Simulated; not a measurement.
# N6FeC6Ag3, a composed functional: a self-consistent calculation at fixed positions

Program: an electronic-structure code (development build), plane waves with its own PAW datasets. The cell is a crystal's, with a point defect. It was generated, and needn't be a real material.

## Input

Lengths are in Å, energies in eV and positions fractional. Keys for the starting density, mixing and convergence are left out.

```yaml
crystal:
  lattice:
    - [6.775024, -0.016351, 0.10078]
    - [-3.401672, 5.928467, -0.234983]
    - [0.112819, -0.238611, 7.711025]
  atoms:
    - { symbol: "N", position: [0.34237, 0.996429, 0.270822] }
    - { symbol: "N", position: [0.999117, 0.34261, 0.270379] }
    - { symbol: "N", position: [0.660151, 0.659002, 0.269182] }
    - { symbol: "N", position: [0.002212, 0.659426, 0.732522] }
    - { symbol: "N", position: [0.653227, 0.00113, 0.731628] }
    - { symbol: "N", position: [0.344497, 0.340994, 0.729645] }
    - { symbol: Fe, position: [0.001731, 0.00097, 0.00275] }
    - { symbol: C, position: [0.225079, 0.002409, 0.162006] }
    - { symbol: C, position: [0.001233, 0.228181, 0.158049] }
    - { symbol: C, position: [0.773382, 0.773588, 0.159149] }
    - { symbol: C, position: [0.997534, 0.772743, 0.845385] }
    - { symbol: C, position: [0.771233, 0.999713, 0.843283] }
    - { symbol: C, position: [0.225936, 0.224947, 0.842397] }
    - { symbol: Ag, position: [0.50343, 0.999839, 0.500234] }
    - { symbol: Ag, position: [0.001745, 0.501464, 0.498051] }
    - { symbol: Ag, position: [0.50265, 0.504908, 0.498541] }
kpoints:
  mp_grid: { grid: [3, 3, 3], shift: [0.0, 0.0, 0.0] }
magnetization:
  spin_polarized: false
scf:
  occupations: { method: fermi_dirac }
  lower_state_search: "off"
hamiltonian:
  pseudopotentials: { kind: paw }
  xc: { exchange: r2scan, correlation: pbe }
basis:
  ecutwfc: 500
```

## Result

- Free energy: -31107.4555 eV per cell, -1944.2160 eV per atom (its zero depends on the PAW datasets)
- Energy extrapolated to zero smearing: -31107.3198 eV per cell
- Valence electrons: 127
- k-points at the start of the run: 14
- Spin: not polarised

Electrons near each atom are the smooth valence density's integral over a sphere (radii in Å: N 1.02, Fe 1.40, C 1.06, Ag 1.40). The spheres may overlap, only waves up to 11 Å⁻¹ are summed, and the values aren't ionic charges.

| Atom | Electrons |
|---|---|
| N 1 | 5.30 |
| N 2 | 5.49 |
| N 3 | 5.34 |
| N 4 | 5.46 |
| N 5 | 5.30 |
| N 6 | 5.26 |
| Fe 7 | 16.88 |
| C 8 | 4.48 |
| C 9 | 4.77 |
| C 10 | 4.53 |
| C 11 | 4.75 |
| C 12 | 4.43 |
| C 13 | 4.41 |
| Ag 14 | 18.03 |
| Ag 15 | 18.16 |
| Ag 16 | 17.99 |

Long-wave Fourier components of the smooth valence density, as the integral over the cell of the density times exp(-iG·r), in electrons:

| h k l | d, Å | Re | Im |
|---|---|---|---|
| 0 0 1 | 7.697 | -29.3 | -0.72 |
| 0 1 0 | 5.912 | 5.65 | 0.66 |
| 1 -1 0 | 5.886 | 5.36 | 0.41 |
| 1 0 0 | 5.868 | 5.44 | 0.30 |
| 0 1 -1 | 4.835 | 34.1 | -0.80 |
| 1 -1 1 | 4.808 | 34.4 | -0.99 |
| 1 0 -1 | 4.679 | 33.9 | 0.19 |
| 1 0 1 | 4.655 | 34.0 | -1.01 |
| 0 1 1 | 4.554 | 33.6 | -0.48 |
| 1 -1 -1 | 4.553 | 33.5 | -0.28 |
| 0 0 2 | 3.849 | 26.8 | 0.48 |
| 1 -2 0 | 3.412 | -15.9 | -0.19 |
| 1 1 0 | 3.401 | -15.9 | -0.35 |
| 2 -1 0 | 3.386 | -15.5 | -0.62 |

This state isn't known to be the ground state. Spin polarisation was switched off, and a magnetic state may lie much lower.
